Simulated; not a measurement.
# O2Sb4Ba4Mn4, PBEsol: a self-consistent calculation at fixed positions

Program: an electronic-structure code (development build), plane waves with its own PAW datasets. The cell is a slab in vacuum. It was generated, and needn't be a real material.

## Input

Lengths are in Å, energies in eV and positions fractional. Keys for the starting density, mixing and convergence are left out.

```yaml
crystal:
  lattice:
    - [4.612125, 0.0, 0.0]
    - [-2.196993, -20.137169, 0.0]
    - [0.0, 0.0, 20.2051901]
  atoms:
    - { symbol: O, position: [0.799957, 0.733638, 0.45098163] }
    - { symbol: O, position: [0.56815, 0.225123, 0.48389366] }
    - { symbol: Sb, position: [0.111821, 0.341531, 0.57931601] }
    - { symbol: Sb, position: [0.390073, 0.884484, 0.42684945] }
    - { symbol: Sb, position: [0.968677, 0.08749, 0.52572745] }
    - { symbol: Sb, position: [0.742632, 0.586943, 0.56097243] }
    - { symbol: Ba, position: [0.070049, 0.24204, 0.42068399] }
    - { symbol: Ba, position: [0.338077, 0.734264, 0.5210404] }
    - { symbol: Ba, position: [0.44362, 0.969929, 0.56982656] }
    - { symbol: Ba, position: [0.133251, 0.480783, 0.46630982] }
    - { symbol: Mn, position: [0.773062, 0.644827, 0.42820767] }
    - { symbol: Mn, position: [0.501317, 0.132095, 0.47203381] }
    - { symbol: Mn, position: [0.78124, 0.824803, 0.46397022] }
    - { symbol: Mn, position: [0.575341, 0.331623, 0.50447417] }
kpoints:
  mp_grid: { grid: [4, 1, 1], shift: [0.5, 0.5, 0.0] }
magnetization:
  spin_polarized: false
scf:
  occupations: { method: fermi_dirac }
  lower_state_search: "off"
hamiltonian:
  pseudopotentials: { kind: paw }
  xc: pbesol
efield:
  axis: 3
  dipole_correction: true
basis:
  ecutwfc: 420
```

## Result

- Free energy: -65668.3502 eV per cell, -4690.5964 eV per atom (its zero depends on the PAW datasets)
- Energy extrapolated to zero smearing: -65667.8195 eV per cell
- Valence electrons: 172
- k-points at the start of the run: 2
- Spin: not polarised

Electrons near each atom are the smooth valence density's integral over a sphere (radii in Å: O 0.95, Sb 1.40, Ba 1.40, Mn 1.40). The spheres may overlap, only waves up to 11 Å⁻¹ are summed, and the values aren't ionic charges.

| Atom | Electrons |
|---|---|
| O 1 | 5.63 |
| O 2 | 5.54 |
| Sb 3 | 13.00 |
| Sb 4 | 13.13 |
| Sb 5 | 13.11 |
| Sb 6 | 12.97 |
| Ba 7 | 7.38 |
| Ba 8 | 7.40 |
| Ba 9 | 7.34 |
| Ba 10 | 7.31 |
| Mn 11 | 14.30 |
| Mn 12 | 14.40 |
| Mn 13 | 14.62 |
| Mn 14 | 14.08 |

Long-wave Fourier components of the smooth valence density, as its integral over the cell times exp(-iG·r), in electrons:

| h k l | d, Å | Re | Im |
|---|---|---|---|
| 0 0 1 | 20.205 | -160 | -7.22 |
| 0 1 0 | 20.137 | 3.04 | -0.90 |
| 0 1 1 | 14.263 | 6.26 | -3.93 |
| 0 1 -1 | 14.263 | -13.4 | 7.06 |
| 0 0 2 | 10.103 | 128 | 13.3 |
| 0 2 0 | 10.069 | -24.0 | -2.93 |
| 0 1 2 | 9.030 | -12.5 | 6.02 |
| 0 1 -2 | 9.030 | 22.2 | -13.3 |
| 0 2 1 | 9.012 | 21.8 | 13.9 |
| 0 2 -1 | 9.012 | 23.9 | -6.44 |
| 0 2 2 | 7.132 | -18.5 | -23.6 |
| 0 2 -2 | 7.132 | -20.9 | 12.4 |
| 0 0 3 | 6.735 | -85.5 | -17.4 |
| 0 3 0 | 6.712 | 6.80 | 5.50 |

This state isn't known to be the ground state.
